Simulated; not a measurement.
# Cl2N2Hf2, r2SCAN: a self-consistent calculation at fixed positions

Program: an electronic-structure code (development build), plane waves with its own PAW datasets. The cell is a known structure type with other elements put in, then strained and with its atoms displaced. It was generated, and needn't be a real material.

## Input

Lengths are in Å, energies in eV and positions fractional. Keys for the starting density, mixing and convergence are left out.

```yaml
crystal:
  lattice:
    - [3.938401, -0.00041, -0.000291]
    - [-0.000354, 3.407148, -0.001237]
    - [-0.000611, -0.003002, 8.277879]
  atoms:
    - { symbol: Cl, position: [0.253181, 0.249083, 0.341458] }
    - { symbol: Cl, position: [0.746889, 0.758645, 0.657703] }
    - { symbol: "N", position: [0.25226, 0.265196, 0.96312] }
    - { symbol: "N", position: [0.740367, 0.741596, 0.038424] }
    - { symbol: Hf, position: [0.25533, 0.767443, 0.099004] }
    - { symbol: Hf, position: [0.745235, 0.257873, 0.897902] }
kpoints:
  mp_grid: { grid: [5, 5, 2], shift: [0.0, 0.0, 0.5] }
magnetization:
  spin_polarized: false
scf:
  occupations: { method: gaussian, width: 0.033 }
  lower_state_search: "off"
hamiltonian:
  pseudopotentials: { kind: paw }
  xc: r2scan
basis:
  ecutwfc: 500
```

## Result

- Free energy: -34414.7890 eV per cell, -5735.7982 eV per atom (its zero depends on the PAW datasets)
- Energy extrapolated to zero smearing: -34414.7890 eV per cell
- Valence electrons: 76
- k-points at the start of the run: 25
- Spin: not polarised

Electrons near each atom are the smooth valence density's integral over a sphere (radii in Å: Cl 1.28, N 1.02, Hf 1.40). The spheres may overlap, only waves up to 11 Å⁻¹ are summed, and the values aren't ionic charges.

| Atom | Electrons |
|---|---|
| Cl 1 | 6.26 |
| Cl 2 | 6.26 |
| N 3 | 5.31 |
| N 4 | 5.30 |
| Hf 5 | 24.63 |
| Hf 6 | 24.57 |

Long-wave Fourier components of the smooth valence density, as its integral over the cell times exp(-iG·r), in electrons:

| h k l | d, Å | Re | Im |
|---|---|---|---|
| 0 0 1 | 8.278 | 41.5 | 0.30 |
| 0 0 2 | 4.139 | 16.1 | 0.15 |
| 1 0 0 | 3.938 | -1.78 | -0.01 |
| 1 0 -1 | 3.557 | 26.7 | -0.33 |
| 1 0 1 | 3.556 | -29.1 | -0.17 |
| 0 1 0 | 3.407 | 0.80 | -0.08 |
| 0 1 -1 | 3.151 | -16.1 | 1.68 |
| 0 1 1 | 3.150 | 16.6 | -1.42 |
| 1 0 -2 | 2.853 | 22.6 | -0.76 |
| 1 0 2 | 2.853 | -23.6 | -0.51 |
| 0 0 3 | 2.759 | 0.86 | -0.33 |
| 0 1 -2 | 2.631 | -38.3 | 3.15 |
| 0 1 2 | 2.630 | 38.0 | -2.00 |
| 1 -1 0 | 2.577 | -19.4 | -2.02 |

This state isn't known to be the ground state.
